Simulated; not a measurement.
# Cs2TlCl6, r2SCAN: a self-consistent calculation at fixed positions

Program: an electronic-structure code (development build), plane waves with its own PAW datasets. The cell is a known structure type with other elements put in, then strained and with its atoms displaced. It was generated, and needn't be a real material.

## Input

Lengths are in Å, energies in eV and positions fractional. Keys for the starting density, mixing and convergence are left out.

```yaml
crystal:
  lattice:
    - [0.0009, 5.21589, 5.211984]
    - [5.214549, 0.000267, 5.212617]
    - [5.212988, 5.214961, 0.001829]
  atoms:
    - { symbol: Cs, position: [0.219385, 0.236282, 0.230152] }
    - { symbol: Cs, position: [0.768501, 0.746273, 0.730685] }
    - { symbol: Tl, position: [0.922047, 0.018787, 0.002602] }
    - { symbol: Cl, position: [0.757849, 0.2994, 0.188132] }
    - { symbol: Cl, position: [0.21492, 0.77794, 0.25784] }
    - { symbol: Cl, position: [0.222017, 0.831327, 0.767843] }
    - { symbol: Cl, position: [0.817579, 0.212534, 0.724191] }
    - { symbol: Cl, position: [0.283443, 0.246947, 0.707827] }
    - { symbol: Cl, position: [0.717604, 0.826534, 0.219417] }
kpoints:
  mp_grid: { grid: [3, 3, 3], shift: [0.0, 0.0, 0.0] }
magnetization:
  spin_polarized: false
scf:
  occupations: { method: fermi_dirac }
  lower_state_search: "off"
hamiltonian:
  pseudopotentials: { kind: paw }
  xc: r2scan
basis:
  ecutwfc: 500
```

## Result

- Free energy: -29340.3674 eV per cell, -3260.0408 eV per atom (its zero depends on the PAW datasets)
- Energy extrapolated to zero smearing: -29340.2473 eV per cell
- Valence electrons: 73
- k-points at the start of the run: 14
- Spin: not polarised

Electrons near each atom are the smooth valence density's integral over a sphere (radii in Å: Cs 1.40, Tl 1.40, Cl 1.28). The spheres may overlap, only waves up to 11 Å⁻¹ are summed, and the values aren't ionic charges.

| Atom | Electrons |
|---|---|
| Cs 1 | 6.69 |
| Cs 2 | 6.68 |
| Tl 3 | 11.98 |
| Cl 4 | 6.21 |
| Cl 5 | 6.13 |
| Cl 6 | 6.28 |
| Cl 7 | 6.49 |
| Cl 8 | 6.07 |
| Cl 9 | 6.51 |

Long-wave Fourier components of the smooth valence density, as its integral over the cell times exp(-iG·r), in electrons:

| h k l | d, Å | Re | Im |
|---|---|---|---|
| 1 1 1 | 6.021 | 11.4 | 2.42 |
| 0 1 0 | 6.021 | 17.4 | -2.36 |
| 1 0 0 | 6.020 | 14.0 | 4.70 |
| 0 0 1 | 6.018 | 11.9 | 0.03 |
| 1 0 1 | 5.215 | 8.05 | 7.91 |
| 0 1 1 | 5.213 | 9.54 | 0.27 |
| 1 1 0 | 5.211 | 8.55 | 0.56 |
| 1 -1 0 | 3.687 | 7.44 | 3.40 |
| 1 1 2 | 3.687 | 7.36 | 7.60 |
| 2 1 1 | 3.687 | 4.64 | 7.97 |
| 1 2 1 | 3.687 | 9.54 | 11.2 |
| 0 1 -1 | 3.686 | 7.32 | -1.87 |
| 1 0 -1 | 3.685 | 6.72 | 4.67 |
| 2 1 2 | 3.145 | 7.23 | 6.10 |

This state isn't known to be the ground state.
